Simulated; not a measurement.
# K4Si4Ho4, r2SCAN: a self-consistent calculation at fixed positions

Program: an electronic-structure code (development build), plane waves with its own PAW datasets. The cell is a known structure type with other elements put in, at an estimated volume. It was generated, and needn't be a real material.

## Input

Lengths are in Å, energies in eV and positions fractional. Keys for the starting density, mixing and convergence are left out.

```yaml
crystal:
  lattice:
    - [7.834319, 0.0, 0.0]
    - [0.0, 4.574679, 0.0]
    - [0.0, 0.0, 9.062136]
  atoms:
    - { symbol: K, position: [0.134, 0.25, 0.069] }
    - { symbol: K, position: [0.366, 0.75, 0.569] }
    - { symbol: K, position: [0.634, 0.25, 0.431] }
    - { symbol: K, position: [0.866, 0.75, 0.931] }
    - { symbol: Si, position: [0.262, 0.25, 0.381] }
    - { symbol: Si, position: [0.238, 0.75, 0.881] }
    - { symbol: Si, position: [0.762, 0.25, 0.119] }
    - { symbol: Si, position: [0.738, 0.75, 0.619] }
    - { symbol: Ho, position: [0.033, 0.25, 0.681] }
    - { symbol: Ho, position: [0.467, 0.75, 0.181] }
    - { symbol: Ho, position: [0.533, 0.25, 0.819] }
    - { symbol: Ho, position: [0.967, 0.75, 0.319] }
kpoints:
  mp_grid: { grid: [3, 4, 2], shift: [0.0, 0.0, 0.0] }
magnetization:
  spin_polarized: false
scf:
  occupations: { method: fermi_dirac }
hamiltonian:
  pseudopotentials: { kind: paw }
  xc: r2scan
basis:
  ecutwfc: 500
```

## Result

- Free energy: -54035.6894 eV per cell, -4502.9741 eV per atom (its zero depends on the PAW datasets)
- Energy extrapolated to zero smearing: -54034.8482 eV per cell
- Valence electrons: 136
- k-points at the start of the run: 14 (the crystal's symmetry wasn't imposed)
- Spin: not polarised

Electrons near each atom are the smooth valence density's integral over a sphere (radii in Å: K 1.40, Si 1.40, Ho 1.40). The spheres may overlap, only waves up to 11 Å⁻¹ are summed, and the values aren't ionic charges.

| Atom | Electrons |
|---|---|
| K 1 | 8.03 |
| K 2 | 8.03 |
| K 3 | 8.03 |
| K 4 | 8.03 |
| Si 5 | 3.16 |
| Si 6 | 3.16 |
| Si 7 | 3.16 |
| Si 8 | 3.16 |
| Ho 9 | 18.77 |
| Ho 10 | 18.77 |
| Ho 11 | 18.77 |
| Ho 12 | 18.77 |

Long-wave Fourier components of the smooth valence density, as its integral over the cell times exp(-iG·r), in electrons:

| h k l | d, Å | Re | Im |
|---|---|---|---|
| 1 0 1 | 5.927 | -11.3 | 0.00 |
| 1 0 -1 | 5.927 | -11.3 | 0.00 |
| 0 0 2 | 4.531 | -25.4 | 0.00 |
| 0 1 1 | 4.084 | 41.6 | 0.00 |
| 0 1 -1 | 4.084 | -41.6 | 0.00 |
| 1 0 2 | 3.922 | -15.6 | 0.00 |
| 1 0 -2 | 3.922 | 15.6 | 0.00 |
| 2 0 0 | 3.917 | 46.5 | 0.00 |
| 1 1 1 | 3.621 | -5.35 | 0.00 |
| 1 1 -1 | 3.621 | -5.35 | 0.00 |
| 1 -1 1 | 3.621 | 5.35 | 0.00 |
| 1 -1 -1 | 3.621 | 5.35 | 0.00 |
| 2 0 1 | 3.596 | 13.1 | 0.00 |
| 2 0 -1 | 3.596 | -13.1 | 0.00 |

This state isn't known to be the ground state.
